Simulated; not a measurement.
# Cs2Ag6Se4, PBE: a self-consistent calculation at fixed positions

Program: an electronic-structure code (development build), plane waves with its own PAW datasets. The cell is strained, with displaced atoms. It was generated, and needn't be a real material.

## Input

Lengths are in Å, energies in eV and positions fractional. Keys for the starting density, mixing and convergence are left out.

```yaml
crystal:
  lattice:
    - [0.018374, 4.497121, 0.014072]
    - [8.531312, -2.213926, -0.013242]
    - [3.574442, -0.01214, -8.582807]
  atoms:
    - { symbol: Cs, position: [0.103682, 0.26006, 0.969187] }
    - { symbol: Cs, position: [0.789889, 0.756313, 0.044934] }
    - { symbol: Ag, position: [0.563965, 0.171848, 0.364673] }
    - { symbol: Ag, position: [0.392866, 0.831203, 0.626361] }
    - { symbol: Se, position: [0.574397, 0.068215, 0.742848] }
    - { symbol: Se, position: [0.488059, 0.981751, 0.223082] }
    - { symbol: Ag, position: [0.086005, 0.105969, 0.618255] }
    - { symbol: Ag, position: [0.994236, 0.89364, 0.378281] }
    - { symbol: Se, position: [0.265941, 0.407934, 0.313758] }
    - { symbol: Se, position: [0.761034, 0.578479, 0.713886] }
    - { symbol: Ag, position: [0.722257, 0.342413, 0.564003] }
    - { symbol: Ag, position: [0.245165, 0.625231, 0.428033] }
kpoints:
  mp_grid: { grid: [4, 3, 2], shift: [0.5, 0.0, 0.0] }
magnetization:
  spin_polarized: false
scf:
  occupations: { method: fermi_dirac }
  lower_state_search: "off"
hamiltonian:
  pseudopotentials: { kind: paw }
  xc: pbe
basis:
  ecutwfc: 420
```

## Result

- Free energy: -78764.7551 eV per cell, -6563.7296 eV per atom (its zero depends on the PAW datasets)
- Energy extrapolated to zero smearing: -78764.7520 eV per cell
- Valence electrons: 196
- k-points at the start of the run: 12
- Spin: not polarised

Electrons near each atom are the smooth valence density's integral over a sphere (radii in Å: Cs 1.40, Ag 1.40, Se 1.40). The spheres may overlap, only waves up to 11 Å⁻¹ are summed, and the values aren't ionic charges.

| Atom | Electrons |
|---|---|
| Cs 1 | 6.70 |
| Cs 2 | 6.68 |
| Ag 3 | 18.10 |
| Ag 4 | 17.94 |
| Se 5 | 15.31 |
| Se 6 | 15.13 |
| Ag 7 | 18.14 |
| Ag 8 | 18.05 |
| Se 9 | 14.97 |
| Se 10 | 14.82 |
| Ag 11 | 18.16 |
| Ag 12 | 17.99 |

Long-wave Fourier components of the smooth valence density, as the integral over the cell of the density times exp(-iG·r), in electrons:

| h k l | d, Å | Re | Im |
|---|---|---|---|
| 0 0 1 | 8.580 | -75.9 | -1.40 |
| 0 1 0 | 7.881 | 25.2 | -8.03 |
| 0 1 1 | 7.394 | -1.68 | 2.73 |
| 0 1 -1 | 4.934 | -1.59 | 4.69 |
| 0 1 2 | 4.581 | -15.9 | -9.54 |
| 1 0 0 | 4.336 | -19.7 | -4.37 |
| 1 -1 0 | 4.313 | -25.7 | -8.56 |
| 0 0 2 | 4.290 | -17.8 | -1.74 |
| 0 2 1 | 4.256 | 23.8 | -3.03 |
| 1 -1 -1 | 4.038 | 9.20 | 11.3 |
| 1 0 1 | 4.035 | -22.2 | 13.9 |
| 0 2 0 | 3.941 | 8.64 | -5.61 |
| 1 0 -1 | 3.723 | 26.0 | 8.03 |
| 0 2 2 | 3.697 | -34.1 | 9.91 |

This state isn't known to be the ground state.
